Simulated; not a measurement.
# CoS4Mo2, r2SCAN: a self-consistent calculation at fixed positions

Program: an electronic-structure code (development build), plane waves with its own PAW datasets. The cell matches entry 2106827 of the Crystallography Open Database, at 0.980 times its volume per atom.

## Input

Lengths are in Å, energies in eV and positions fractional. Keys for the starting density, mixing and convergence are left out.

```yaml
crystal:
  lattice:
    - [6.5020723, 1.62762898, 0.0]
    - [6.5020723, -1.62762898, 0.0]
    - [2.83190555, 0.0, -5.12787067]
  atoms:
    - { symbol: Co, position: [0.0, 0.0, 0.0] }
    - { symbol: S, position: [0.3622, 0.3622, 0.2984] }
    - { symbol: S, position: [0.6378, 0.6378, 0.7016] }
    - { symbol: S, position: [0.1045, 0.1045, 0.2321] }
    - { symbol: S, position: [0.8955, 0.8955, 0.7679] }
    - { symbol: Mo, position: [0.2569, 0.2569, 0.7957] }
    - { symbol: Mo, position: [0.7431, 0.7431, 0.2043] }
kpoints:
  mp_grid: { grid: [6, 6, 4], shift: [0.5, 0.5, 0.0] }
magnetization:
  spin_polarized: false
scf:
  occupations: { method: fermi_dirac, width: 0.1089 }
  lower_state_search: "off"
hamiltonian:
  pseudopotentials: { kind: paw }
  xc: r2scan
basis:
  ecutwfc: 500
```

## Result

- Free energy: -18694.7989 eV per cell, -2670.6856 eV per atom (its zero depends on the PAW datasets)
- Energy extrapolated to zero smearing: -18694.7258 eV per cell
- Valence electrons: 69
- k-points at the start of the run: 45
- Spin: not polarised

Electrons near each atom are the smooth valence density's integral over a sphere (radii in Å: Co 1.39, S 1.32, Mo 1.40). The spheres may overlap, only waves up to 11 Å⁻¹ are summed, and the values aren't ionic charges.

| Atom | Electrons |
|---|---|
| Co 1 | 16.77 |
| S 2 | 5.55 |
| S 3 | 5.55 |
| S 4 | 5.65 |
| S 5 | 5.65 |
| Mo 6 | 12.94 |
| Mo 7 | 12.94 |

Long-wave Fourier components of the smooth valence density, as its integral over the cell times exp(-iG·r), in electrons:

| h k l | d, Å | Re | Im |
|---|---|---|---|
| 1 1 0 | 5.692 | -6.76 | 0.00 |
| 1 1 1 | 5.287 | 7.43 | 0.00 |
| 0 0 1 | 5.128 | 19.8 | 0.00 |
| 2 2 1 | 3.240 | 17.0 | 0.00 |
| 1 1 -1 | 3.131 | 10.1 | 0.00 |
| 0 1 0 | 3.130 | 12.9 | 0.00 |
| 1 0 0 | 3.130 | 12.9 | 0.00 |
| 1 1 2 | 2.927 | 19.7 | 0.00 |
| 2 2 0 | 2.846 | 18.0 | 0.00 |
| 0 1 1 | 2.845 | 21.0 | 0.00 |
| 1 0 1 | 2.845 | 21.0 | 0.00 |
| 2 2 2 | 2.644 | 9.02 | 0.00 |
| 0 0 2 | 2.564 | -5.86 | 0.00 |
| 1 2 1 | 2.564 | -6.62 | 0.00 |

This state isn't known to be the ground state.
